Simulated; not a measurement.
# F2S2Nd2, a composed functional: a self-consistent calculation at fixed positions

Program: an electronic-structure code (development build), plane waves with its own PAW datasets. The cell is a known structure type with other elements put in, then strained and with its atoms displaced. It was generated, and needn't be a real material.

## Input

Lengths are in Å, energies in eV and positions fractional. Keys for the starting density, mixing and convergence are left out.

```yaml
crystal:
  lattice:
    - [3.912236, -0.004533, -0.009809]
    - [-0.004533, 3.913416, -0.013096]
    - [-0.017767, -0.023721, 7.08927]
  atoms:
    - { symbol: F, position: [0.771075, 0.323011, 0.007403] }
    - { symbol: F, position: [0.252102, 0.765794, 0.020331] }
    - { symbol: S, position: [0.197393, 0.205698, 0.652071] }
    - { symbol: S, position: [0.720993, 0.826922, 0.355729] }
    - { symbol: Nd, position: [0.239876, 0.25088, 0.245971] }
    - { symbol: Nd, position: [0.814116, 0.711815, 0.754766] }
kpoints:
  mp_grid: { grid: [5, 5, 3], shift: [0.5, 0.5, 0.0] }
magnetization:
  spin_polarized: false
scf:
  occupations: { method: fermi_dirac }
  lower_state_search: "off"
hamiltonian:
  pseudopotentials: { kind: paw }
  xc: { exchange: { rpbe: 0.47, pbe: 0.53 }, correlation: pbe }
basis:
  ecutwfc: 420
```

## Result

- Free energy: -18105.1676 eV per cell, -3017.5279 eV per atom (its zero depends on the PAW datasets)
- Energy extrapolated to zero smearing: -18104.5635 eV per cell
- Valence electrons: 54
- k-points at the start of the run: 38
- Spin: not polarised

Electrons near each atom are the smooth valence density's integral over a sphere (radii in Å: F 0.96, S 1.32, Nd 1.40). The spheres may overlap, only waves up to 11 Å⁻¹ are summed, and the values aren't ionic charges.

| Atom | Electrons |
|---|---|
| F 1 | 6.71 |
| F 2 | 6.70 |
| S 3 | 5.50 |
| S 4 | 5.45 |
| Nd 5 | 11.47 |
| Nd 6 | 11.55 |

Long-wave Fourier components of the smooth valence density, as the integral over the cell of the density times exp(-iG·r), in electrons:

| h k l | d, Å | Re | Im |
|---|---|---|---|
| 0 0 1 | 7.089 | 7.75 | -1.03 |
| 0 1 0 | 3.913 | -1.34 | 0.07 |
| 1 0 0 | 3.912 | 5.24 | -0.55 |
| 0 0 2 | 3.545 | -6.07 | -1.89 |
| 0 1 -1 | 3.436 | 6.02 | 2.82 |
| 1 0 -1 | 3.433 | 10.5 | -4.08 |
| 1 0 1 | 3.418 | -9.38 | 3.68 |
| 0 1 1 | 3.416 | -13.1 | -1.61 |
| 1 -1 0 | 2.770 | 4.49 | -3.68 |
| 1 1 0 | 2.764 | -6.16 | -3.56 |
| 0 1 -2 | 2.636 | 2.41 | 0.34 |
| 1 0 -2 | 2.633 | 3.06 | 1.69 |
| 1 0 2 | 2.620 | -7.14 | -0.29 |
| 0 1 2 | 2.618 | -4.12 | 1.18 |

This state isn't known to be the ground state. Spin polarisation was switched off, and a magnetic state may lie much lower.
